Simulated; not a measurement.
# Yb2S4H8, PBE: a self-consistent calculation at fixed positions

Program: an electronic-structure code (development build), plane waves with its own PAW datasets. The cell is a known structure type with other elements put in, at an estimated volume. It was generated, and needn't be a real material.

## Input

Lengths are in Å, energies in eV and positions fractional. Keys for the starting density, mixing and convergence are left out.

```yaml
crystal:
  lattice:
    - [0.0, 5.768036, 0.0]
    - [5.768036, 0.0, 0.0]
    - [2.884018, 2.884018, -5.779659]
  atoms:
    - { symbol: Yb, position: [0.0, 0.0, 0.0] }
    - { symbol: Yb, position: [0.75, 0.25, 0.5] }
    - { symbol: S, position: [0.2481, 0.2481, 0.5038] }
    - { symbol: S, position: [0.9981, 0.4981, 0.0038] }
    - { symbol: S, position: [0.5019, 0.0019, 0.9962] }
    - { symbol: S, position: [0.7519, 0.7519, 0.4962] }
    - { symbol: H, position: [0.3079, 0.46489, 0.3842] }
    - { symbol: H, position: [0.21489, 0.5579, 0.8842] }
    - { symbol: H, position: [0.3079, 0.15091, 0.3842] }
    - { symbol: H, position: [0.90091, 0.5579, 0.8842] }
    - { symbol: H, position: [0.4421, 0.09909, 0.1158] }
    - { symbol: H, position: [0.53511, 0.6921, 0.6158] }
    - { symbol: H, position: [0.4421, 0.78511, 0.1158] }
    - { symbol: H, position: [0.84909, 0.6921, 0.6158] }
kpoints:
  mp_grid: { grid: [4, 4, 3], shift: [0.0, 0.0, 0.0] }
magnetization:
  spin_polarized: false
scf:
  occupations: { method: fermi_dirac }
  lower_state_search: "off"
hamiltonian:
  pseudopotentials: { kind: paw }
  xc: pbe
basis:
  ecutwfc: 420
```

## Result

- Free energy: -31315.1128 eV per cell, -2236.7938 eV per atom (its zero depends on the PAW datasets)
- Energy extrapolated to zero smearing: -31314.9977 eV per cell
- Valence electrons: 80
- k-points at the start of the run: 17
- Spin: not polarised

Electrons near each atom are the smooth valence density's integral over a sphere (radii in Å: Yb 1.40, S 1.32, H 0.66). The spheres may overlap, only waves up to 11 Å⁻¹ are summed, and the values aren't ionic charges.

| Atom | Electrons |
|---|---|
| Yb 1 | 22.14 |
| Yb 2 | 22.14 |
| S 3 | 6.17 |
| S 4 | 6.17 |
| S 5 | 6.17 |
| S 6 | 6.17 |
| H 7 | 1.01 |
| H 8 | 1.01 |
| H 9 | 1.01 |
| H 10 | 1.01 |
| H 11 | 1.01 |
| H 12 | 1.01 |
| H 13 | 1.01 |
| H 14 | 1.01 |

Long-wave Fourier components of the smooth valence density, as its integral over the cell times exp(-iG·r), in electrons:

| h k l | d, Å | Re | Im |
|---|---|---|---|
| 0 1 0 | 5.161 | 19.2 | -19.2 |
| 0 1 1 | 5.161 | 19.2 | 19.2 |
| 1 0 0 | 5.161 | 19.2 | 19.2 |
| 1 0 1 | 5.161 | 19.2 | -19.2 |
| 1 1 0 | 3.332 | 20.4 | 0.00 |
| 1 1 2 | 3.332 | 20.4 | 0.00 |
| 1 -1 1 | 3.332 | 20.4 | 0.00 |
| 1 -1 -1 | 3.332 | 20.4 | 0.00 |
| 0 1 2 | 3.204 | 18.5 | -18.5 |
| 0 1 -1 | 3.204 | 18.5 | 18.5 |
| 1 0 2 | 3.204 | 18.5 | 18.5 |
| 1 0 -1 | 3.204 | 18.5 | -18.5 |
| 0 0 2 | 2.890 | 42.3 | 0.00 |
| 0 2 1 | 2.884 | 43.5 | 0.00 |

This state isn't known to be the ground state.
